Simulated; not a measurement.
# SiNb, PBE: a self-consistent calculation at fixed positions

Program: an electronic-structure code (development build), plane waves with its own PAW datasets. The cell is a known structure type with other elements put in, then strained and with its atoms displaced. It was generated, and needn't be a real material.

## Input

Lengths are in Å, energies in eV and positions fractional. Keys for the starting density, mixing and convergence are left out.

```yaml
crystal:
  lattice:
    - [2.966036, -0.003851, -0.016157]
    - [-0.003851, 2.921824, -0.014678]
    - [-0.021655, -0.019672, 3.855176]
  atoms:
    - { symbol: Si, position: [0.42111, 0.552184, 0.540862] }
    - { symbol: Nb, position: [0.963627, 0.961099, 0.991976] }
kpoints:
  mp_grid: { grid: [6, 6, 5], shift: [0.5, 0.5, 0.5] }
magnetization:
  spin_polarized: false
scf:
  occupations: { method: gaussian, width: 0.0275 }
  lower_state_search: "off"
hamiltonian:
  pseudopotentials: { kind: paw }
  xc: pbe
basis:
  ecutwfc: 420
```

## Result

- Free energy: -5188.1331 eV per cell, -2594.0666 eV per atom (its zero depends on the PAW datasets)
- Energy extrapolated to zero smearing: -5188.1320 eV per cell
- Valence electrons: 17
- k-points at the start of the run: 90
- Spin: not polarised

Electrons near each atom are the smooth valence density's integral over a sphere (radii in Å: Si 1.40, Nb 1.40). The spheres may overlap, only waves up to 11 Å⁻¹ are summed, and the values aren't ionic charges.

| Atom | Electrons |
|---|---|
| Si 1 | 3.47 |
| Nb 2 | 11.45 |

Long-wave Fourier components of the smooth valence density, as its integral over the cell times exp(-iG·r), in electrons:

| h k l | d, Å | Re | Im |
|---|---|---|---|
| 0 0 1 | 3.855 | 6.81 | 0.93 |
| 1 0 0 | 2.966 | 5.62 | 0.99 |
| 0 1 0 | 2.922 | 5.43 | 1.99 |
| 1 0 -1 | 2.363 | 5.09 | 1.10 |
| 0 1 -1 | 2.340 | 5.12 | 0.90 |
| 1 0 1 | 2.338 | 4.97 | 1.43 |
| 0 1 1 | 2.317 | 4.78 | 1.21 |
| 1 -1 0 | 2.084 | 3.95 | 0.04 |
| 1 1 0 | 2.079 | 3.58 | 1.79 |
| 0 0 2 | 1.927 | 3.33 | 0.38 |
| 1 1 -1 | 1.841 | 2.90 | 1.32 |
| 1 -1 -1 | 1.834 | 3.12 | -0.08 |
| 1 -1 1 | 1.833 | 3.16 | 0.15 |
| 1 1 1 | 1.818 | 2.73 | 1.49 |

This state isn't known to be the ground state.
